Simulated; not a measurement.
# C2Al2B2, r2SCAN: a self-consistent calculation at fixed positions

Program: an electronic-structure code (development build), plane waves with its own PAW datasets. The cell is a known structure type with other elements put in, at an estimated volume. It was generated, and needn't be a real material.

## Input

Lengths are in Å, energies in eV and positions fractional. Keys for the starting density, mixing and convergence are left out.

```yaml
crystal:
  lattice:
    - [2.901023, 0.0, 0.0]
    - [1.450511, -6.300183, 0.0]
    - [0.0, 0.0, -2.810774]
  atoms:
    - { symbol: C, position: [0.91002, 0.17996, 0.75] }
    - { symbol: C, position: [0.08998, 0.82004, 0.25] }
    - { symbol: Al, position: [0.30058, 0.39884, 0.25] }
    - { symbol: Al, position: [0.69942, 0.60116, 0.75] }
    - { symbol: B, position: [0.4645, 0.071, 0.25] }
    - { symbol: B, position: [0.5355, 0.929, 0.75] }
kpoints:
  mp_grid: { grid: [6, 3, 6], shift: [0.5, 0.0, 0.0] }
magnetization:
  spin_polarized: false
scf:
  occupations: { method: fermi_dirac, width: 0.064 }
  lower_state_search: "off"
hamiltonian:
  pseudopotentials: { kind: paw }
  xc: r2scan
basis:
  ecutwfc: 500
```

## Result

- Free energy: -1886.1976 eV per cell, -314.3663 eV per atom (its zero depends on the PAW datasets)
- Energy extrapolated to zero smearing: -1886.1854 eV per cell
- Valence electrons: 20
- k-points at the start of the run: 36
- Spin: not polarised

Electrons near each atom are the smooth valence density's integral over a sphere (radii in Å: C 1.06, Al 1.40, B 1.15). The spheres may overlap, only waves up to 11 Å⁻¹ are summed, and the values aren't ionic charges.

| Atom | Electrons |
|---|---|
| C 1 | 3.52 |
| C 2 | 3.52 |
| Al 3 | 2.89 |
| Al 4 | 2.89 |
| B 5 | 3.26 |
| B 6 | 3.26 |

Long-wave Fourier components of the smooth valence density, as its integral over the cell times exp(-iG·r), in electrons:

| h k l | d, Å | Re | Im |
|---|---|---|---|
| 0 1 0 | 6.300 | 4.07 | 0.00 |
| 0 2 0 | 3.150 | -0.82 | 0.00 |
| 1 0 0 | 2.827 | 0.88 | 0.00 |
| 1 1 0 | 2.827 | 0.87 | 0.00 |
| 0 1 1 | 2.567 | 2.27 | 0.00 |
| 0 1 -1 | 2.567 | -2.27 | 0.00 |
| 1 -1 0 | 2.387 | -1.79 | 0.00 |
| 1 2 0 | 2.387 | -1.78 | 0.00 |
| 0 3 0 | 2.100 | -2.38 | 0.00 |
| 0 2 1 | 2.097 | 0.81 | 0.00 |
| 0 2 -1 | 2.097 | -0.81 | 0.00 |
| 1 0 1 | 1.993 | -1.13 | 0.00 |
| 1 0 -1 | 1.993 | 1.13 | 0.00 |
| 1 1 1 | 1.993 | 1.12 | 0.00 |

This state isn't known to be the ground state.
